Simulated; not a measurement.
# Eu8Ru2, PBE: a self-consistent calculation at fixed positions

Program: an electronic-structure code (development build), plane waves with its own PAW datasets. The cell is a slab in vacuum. It was generated, and needn't be a real material.

## Input

Lengths are in Å, energies in eV and positions fractional. Keys for the starting density, mixing and convergence are left out.

```yaml
crystal:
  lattice:
    - [7.783621, 0.0, 0.0]
    - [-2.846057, 7.395835, 0.0]
    - [0.0, 0.0, 22.20832086]
  atoms:
    - { symbol: Eu, position: [0.05284, 0.759, 0.46885059] }
    - { symbol: Eu, position: [0.522574, 0.734469, 0.43566516] }
    - { symbol: Eu, position: [0.254487, 0.582751, 0.58590921] }
    - { symbol: Eu, position: [0.263416, 0.081969, 0.61509184] }
    - { symbol: Eu, position: [0.364289, 0.181957, 0.4402227] }
    - { symbol: Eu, position: [0.686125, 0.424833, 0.58172837] }
    - { symbol: Eu, position: [0.720524, 0.939601, 0.61726057] }
    - { symbol: Eu, position: [0.883183, 0.191229, 0.46585674] }
    - { symbol: Ru, position: [0.961405, 0.966445, 0.38273943] }
    - { symbol: Ru, position: [0.486851, 0.976954, 0.53185996] }
kpoints:
  mp_grid: { grid: [3, 3, 1], shift: [0.0, 0.5, 0.0] }
magnetization:
  spin_polarized: false
scf:
  occupations: { method: fermi_dirac }
  lower_state_search: "off"
hamiltonian:
  pseudopotentials: { kind: paw }
  xc: pbe
efield:
  axis: 3
  dipole_correction: true
  amplitude: -0.062
basis:
  ecutwfc: 420
```

## Result

- Free energy: -81829.4910 eV per cell, -8182.9491 eV per atom (its zero depends on the PAW datasets)
- Energy extrapolated to zero smearing: -81825.8435 eV per cell
- Valence electrons: 168
- k-points at the start of the run: 5
- Spin: not polarised

Electrons near each atom are the smooth valence density's integral over a sphere (radii in Å: Eu 1.40, Ru 1.40). The spheres may overlap, only waves up to 11 Å⁻¹ are summed, and the values aren't ionic charges.

| Atom | Electrons |
|---|---|
| Eu 1 | 14.76 |
| Eu 2 | 14.69 |
| Eu 3 | 14.68 |
| Eu 4 | 14.74 |
| Eu 5 | 14.71 |
| Eu 6 | 14.67 |
| Eu 7 | 14.76 |
| Eu 8 | 14.73 |
| Ru 9 | 14.89 |
| Ru 10 | 15.04 |

Long-wave Fourier components of the smooth valence density, as its integral over the cell times exp(-iG·r), in electrons:

| h k l | d, Å | Re | Im |
|---|---|---|---|
| 0 0 1 | 22.208 | -145 | 12.1 |
| 0 0 2 | 11.104 | 87.8 | -15.3 |
| 0 0 3 | 7.403 | -22.5 | 6.35 |
| 0 1 0 | 7.396 | 40.8 | 6.30 |
| 1 0 0 | 7.264 | -9.99 | -3.09 |
| 0 1 1 | 7.017 | -29.6 | -10.5 |
| 0 1 -1 | 7.017 | -35.8 | -0.30 |
| 1 0 1 | 6.904 | 11.5 | -10.8 |
| 1 0 -1 | 6.904 | 8.71 | 17.2 |
| 1 -1 0 | 6.473 | 1.26 | 1.16 |
| 1 -1 1 | 6.215 | 4.40 | -12.7 |
| 1 -1 -1 | 6.215 | 3.06 | 11.8 |
| 0 1 2 | 6.155 | 9.22 | 13.4 |
| 0 1 -2 | 6.155 | 18.3 | -6.96 |

This state isn't known to be the ground state.
